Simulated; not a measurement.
# Cu2Sc2O4, PBE +U: a self-consistent calculation at fixed positions

Program: an electronic-structure code (development build), plane waves with its own PAW datasets. The cell matches entry 4000159 of the Crystallography Open Database, at 0.975 times its volume per atom.

## Input

Lengths are in Å, energies in eV and positions fractional. Keys for the starting density, mixing and convergence are left out.

```yaml
crystal:
  lattice:
    - [3.18964269, 0.0, 0.0]
    - [-1.59482135, 2.76230753, 0.0]
    - [0.0, 0.0, 11.3121049]
  atoms:
    - { symbol: Cu, position: [0.3333, 0.6667, 0.25] }
    - { symbol: Cu, position: [0.6666, 0.3333, 0.75] }
    - { symbol: Sc, position: [0.0, 0.0, 0.0] }
    - { symbol: Sc, position: [0.0, 0.0, 0.5] }
    - { symbol: O, position: [0.3333, 0.6667, 0.08945] }
    - { symbol: O, position: [0.6666, 0.3333, 0.58945] }
    - { symbol: O, position: [0.3333, 0.6667, 0.41055] }
    - { symbol: O, position: [0.6667, 0.3334, 0.91055] }
kpoints:
  mp_grid: { grid: [6, 6, 2], shift: [0.0, 0.0, 0.5] }
magnetization:
  spin_polarized: true
  magnetic_field: 87.91
scf:
  occupations: { method: fermi_dirac, width: 0.0265 }
hamiltonian:
  pseudopotentials: { kind: paw }
  xc: pbe
  hubbard:
    projectors: all-electron-ortho-atomic
    sites: [{ species: Cu, l: d, u_eff: 1.44 }]
basis:
  ecutwfc: 420
```

## Result

- Free energy: -19800.2578 eV per cell, -2475.0322 eV per atom (its zero depends on the PAW datasets)
- Energy extrapolated to zero smearing: -19800.2578 eV per cell
- Valence electrons: 84
- k-points at the start of the run: 36
- Spin: collinear, with every site's spin moment under 0.01 μB

Electrons near each atom are the smooth valence density's integral over a sphere (radii in Å: Cu 1.40, Sc 1.40, O 0.95). The spheres may overlap, only waves up to 11 Å⁻¹ are summed, and the values aren't ionic charges.

| Atom | Electrons |
|---|---|
| Cu 1 | 19.11 |
| Cu 2 | 19.11 |
| Sc 3 | 10.07 |
| Sc 4 | 10.08 |
| O 5 | 5.80 |
| O 6 | 5.80 |
| O 7 | 5.80 |
| O 8 | 5.80 |

Long-wave Fourier components of the smooth valence density, as its integral over the cell times exp(-iG·r), in electrons:

| h k l | d, Å | Re | Im |
|---|---|---|---|
| 0 0 2 | 5.656 | -7.12 | 0.00 |
| 0 0 4 | 2.828 | 29.7 | 0.00 |
| 1 -1 0 | 2.762 | -10.8 | -0.01 |
| 1 0 0 | 2.762 | -10.8 | -0.01 |
| 0 1 0 | 2.762 | -10.8 | 0.00 |
| 1 -1 1 | 2.683 | 31.5 | 0.01 |
| 1 -1 -1 | 2.683 | -31.5 | -0.01 |
| 1 0 1 | 2.683 | -31.5 | -0.01 |
| 1 0 -1 | 2.683 | 31.5 | 0.01 |
| 0 1 1 | 2.683 | 31.5 | 0.00 |
| 0 1 -1 | 2.683 | -31.5 | 0.00 |
| 1 -1 2 | 2.482 | 20.4 | 0.00 |
| 1 -1 -2 | 2.482 | 20.4 | 0.00 |
| 1 0 2 | 2.482 | 20.4 | 0.01 |

This state isn't known to be the ground state.
